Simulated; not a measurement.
# Cd2InNaF6, r2SCAN: a self-consistent calculation at fixed positions

Program: an electronic-structure code (development build), plane waves with its own PAW datasets. The cell is a known structure type with other elements put in, at an estimated volume. It was generated, and needn't be a real material.

## Input

Lengths are in Å, energies in eV and positions fractional. Keys for the starting density, mixing and convergence are left out.

```yaml
crystal:
  lattice:
    - [0.0, 4.059381, 4.059381]
    - [4.059381, 0.0, 4.059381]
    - [4.059381, 4.059381, 0.0]
  atoms:
    - { symbol: Cd, position: [0.25, 0.25, 0.25] }
    - { symbol: Cd, position: [0.75, 0.75, 0.75] }
    - { symbol: In, position: [0.0, 0.0, 0.0] }
    - { symbol: Na, position: [0.5, 0.5, 0.5] }
    - { symbol: F, position: [0.771, 0.229, 0.229] }
    - { symbol: F, position: [0.229, 0.771, 0.229] }
    - { symbol: F, position: [0.229, 0.771, 0.771] }
    - { symbol: F, position: [0.771, 0.229, 0.771] }
    - { symbol: F, position: [0.229, 0.229, 0.771] }
    - { symbol: F, position: [0.771, 0.771, 0.229] }
kpoints:
  mp_grid: { grid: [4, 4, 4], shift: [0.0, 0.0, 0.0] }
magnetization:
  spin_polarized: false
scf:
  occupations: { method: fermi_dirac }
  lower_state_search: "off"
hamiltonian:
  pseudopotentials: { kind: paw }
  xc: r2scan
basis:
  ecutwfc: 500
```

## Result

- Free energy: -28496.7243 eV per cell, -2849.6724 eV per atom (its zero depends on the PAW datasets)
- Energy extrapolated to zero smearing: -28496.6785 eV per cell
- Valence electrons: 104
- k-points at the start of the run: 8
- Spin: not polarised

Electrons near each atom are the smooth valence density's integral over a sphere (radii in Å: Cd 1.40, In 1.40, Na 1.40, F 0.96). The spheres may overlap, only waves up to 11 Å⁻¹ are summed, and the values aren't ionic charges.

| Atom | Electrons |
|---|---|
| Cd 1 | 18.41 |
| Cd 2 | 18.41 |
| In 3 | 13.52 |
| Na 4 | 8.64 |
| F 5 | 6.82 |
| F 6 | 6.82 |
| F 7 | 6.82 |
| F 8 | 6.82 |
| F 9 | 6.82 |
| F 10 | 6.82 |

Long-wave Fourier components of the smooth valence density, as its integral over the cell times exp(-iG·r), in electrons:

| h k l | d, Å | Re | Im |
|---|---|---|---|
| 0 0 1 | 4.687 | 7.25 | 0.00 |
| 0 1 0 | 4.687 | 7.25 | 0.00 |
| 1 0 0 | 4.687 | 7.25 | 0.00 |
| 1 1 1 | 4.687 | 7.25 | 0.00 |
| 0 1 1 | 4.059 | -1.94 | 0.00 |
| 1 0 1 | 4.059 | -1.94 | 0.00 |
| 1 1 0 | 4.059 | -1.94 | 0.00 |
| 0 1 -1 | 2.870 | 29.9 | 0.00 |
| 1 0 -1 | 2.870 | 29.9 | 0.00 |
| 1 1 2 | 2.870 | 29.9 | 0.00 |
| 1 2 1 | 2.870 | 29.9 | 0.00 |
| 1 -1 0 | 2.870 | 29.9 | 0.00 |
| 2 1 1 | 2.870 | 29.9 | 0.00 |
| 0 1 2 | 2.448 | -0.97 | 0.00 |

This state isn't known to be the ground state.
